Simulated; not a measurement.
# SmAg, a composed functional: a self-consistent calculation at fixed positions

Program: an electronic-structure code (development build), plane waves with its own PAW datasets. The cell is a known structure type with other elements put in, then strained and with its atoms displaced. It was generated, and needn't be a real material.

## Input

Lengths are in Å, energies in eV and positions fractional. Keys for the starting density, mixing and convergence are left out.

```yaml
crystal:
  lattice:
    - [3.739834, 0.005057, -0.010639]
    - [0.005057, 3.702111, 0.012158]
    - [-0.010639, 0.012158, 3.723658]
  atoms:
    - { symbol: Sm, position: [0.539019, 0.40308, 0.416764] }
    - { symbol: Ag, position: [0.035514, 0.987393, 0.014881] }
kpoints:
  mp_grid: { grid: [5, 5, 5], shift: [0.0, 0.5, 0.5] }
magnetization:
  spin_polarized: false
scf:
  occupations: { method: fermi_dirac }
  lower_state_search: "off"
hamiltonian:
  pseudopotentials: { kind: paw }
  xc: { exchange: b88, correlation: vwn5 }
basis:
  ecutwfc: 420
```

## Result

- Free energy: -16003.0484 eV per cell, -8001.5242 eV per atom (its zero depends on the PAW datasets)
- Energy extrapolated to zero smearing: -16002.7708 eV per cell
- Valence electrons: 35
- k-points at the start of the run: 63
- Spin: not polarised

Electrons near each atom are the smooth valence density's integral over a sphere (radii in Å: Sm 1.40, Ag 1.40). The spheres may overlap, only waves up to 11 Å⁻¹ are summed, and the values aren't ionic charges.

| Atom | Electrons |
|---|---|
| Sm 1 | 13.77 |
| Ag 2 | 18.19 |

Long-wave Fourier components of the smooth valence density, as its integral over the cell times exp(-iG·r), in electrons:

| h k l | d, Å | Re | Im |
|---|---|---|---|
| 1 0 0 | 3.740 | 4.03 | -0.68 |
| 0 0 1 | 3.724 | 5.42 | -6.59 |
| 0 1 0 | 3.702 | 5.92 | -4.81 |
| 1 0 -1 | 2.646 | 16.8 | -6.79 |
| 1 1 0 | 2.635 | 18.4 | 1.08 |
| 0 1 1 | 2.634 | 14.6 | 6.71 |
| 1 0 1 | 2.631 | 18.1 | -1.45 |
| 1 -1 0 | 2.627 | 15.8 | -9.09 |
| 0 1 -1 | 2.617 | 18.7 | 2.59 |
| 1 -1 -1 | 2.156 | 7.78 | 3.94 |
| 1 1 1 | 2.151 | 5.10 | -6.73 |
| 1 1 -1 | 2.150 | 3.27 | 0.48 |
| 1 -1 1 | 2.138 | 2.82 | -1.59 |
| 2 0 0 | 1.870 | 10.8 | -5.38 |

A later search on this cell and these settings reached a state 32 meV per atom lower, so the state above isn't the ground state.
